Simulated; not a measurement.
# Nd2Ag2Ge2, PBEsol: a self-consistent calculation at fixed positions

Program: an electronic-structure code (development build), plane waves with its own PAW datasets. The cell is a known structure type with other elements put in, at an estimated volume. It was generated, and needn't be a real material.

## Input

Lengths are in Å, energies in eV and positions fractional. Keys for the starting density, mixing and convergence are left out.

```yaml
crystal:
  lattice:
    - [2.27827, 3.946077, 0.0]
    - [-2.27827, 3.946077, 0.0]
    - [0.0, 0.0, 7.731739]
  atoms:
    - { symbol: Nd, position: [0.0, 0.0, 0.25] }
    - { symbol: Nd, position: [0.0, 0.0, 0.75] }
    - { symbol: Ag, position: [0.3333, 0.3334, 0.0052] }
    - { symbol: Ag, position: [0.6666, 0.6667, 0.5052] }
    - { symbol: Ge, position: [0.3333, 0.3334, 0.4547] }
    - { symbol: Ge, position: [0.6666, 0.6667, 0.9547] }
kpoints:
  mp_grid: { grid: [5, 5, 3], shift: [0.0, 0.0, 0.5] }
magnetization:
  spin_polarized: false
scf:
  occupations: { method: fermi_dirac }
  lower_state_search: "off"
hamiltonian:
  pseudopotentials: { kind: paw }
  xc: pbesol
basis:
  ecutwfc: 420
```

## Result

- Free energy: -38023.2134 eV per cell, -6337.2022 eV per atom (its zero depends on the PAW datasets)
- Energy extrapolated to zero smearing: -38022.5500 eV per cell
- Valence electrons: 94
- k-points at the start of the run: 24
- Spin: not polarised

Electrons near each atom are the smooth valence density's integral over a sphere (radii in Å: Nd 1.40, Ag 1.40, Ge 1.40). The spheres may overlap, only waves up to 11 Å⁻¹ are summed, and the values aren't ionic charges.

| Atom | Electrons |
|---|---|
| Nd 1 | 11.49 |
| Nd 2 | 11.49 |
| Ag 3 | 18.16 |
| Ag 4 | 18.16 |
| Ge 5 | 12.95 |
| Ge 6 | 12.95 |

Long-wave Fourier components of the smooth valence density, as the integral over the cell of the density times exp(-iG·r), in electrons:

| h k l | d, Å | Re | Im |
|---|---|---|---|
| 0 1 0 | 3.946 | -8.65 | 0.01 |
| 1 0 0 | 3.946 | -8.65 | -0.01 |
| 1 1 0 | 3.946 | -8.63 | 0.00 |
| 0 0 2 | 3.866 | 30.7 | 10.0 |
| 1 0 1 | 3.515 | -5.96 | -6.65 |
| 1 0 -1 | 3.515 | 5.97 | -6.65 |
| 0 1 1 | 3.515 | -5.97 | -6.65 |
| 0 1 -1 | 3.515 | 5.96 | -6.65 |
| 1 1 1 | 3.515 | 5.97 | 6.65 |
| 1 1 -1 | 3.515 | -5.97 | 6.65 |
| 0 1 2 | 2.761 | -31.2 | -4.18 |
| 0 1 -2 | 2.761 | -31.2 | 4.20 |
| 1 0 2 | 2.761 | -31.2 | -4.20 |
| 1 0 -2 | 2.761 | -31.2 | 4.18 |

This state isn't known to be the ground state. Spin polarisation was switched off, and a magnetic state may lie much lower.
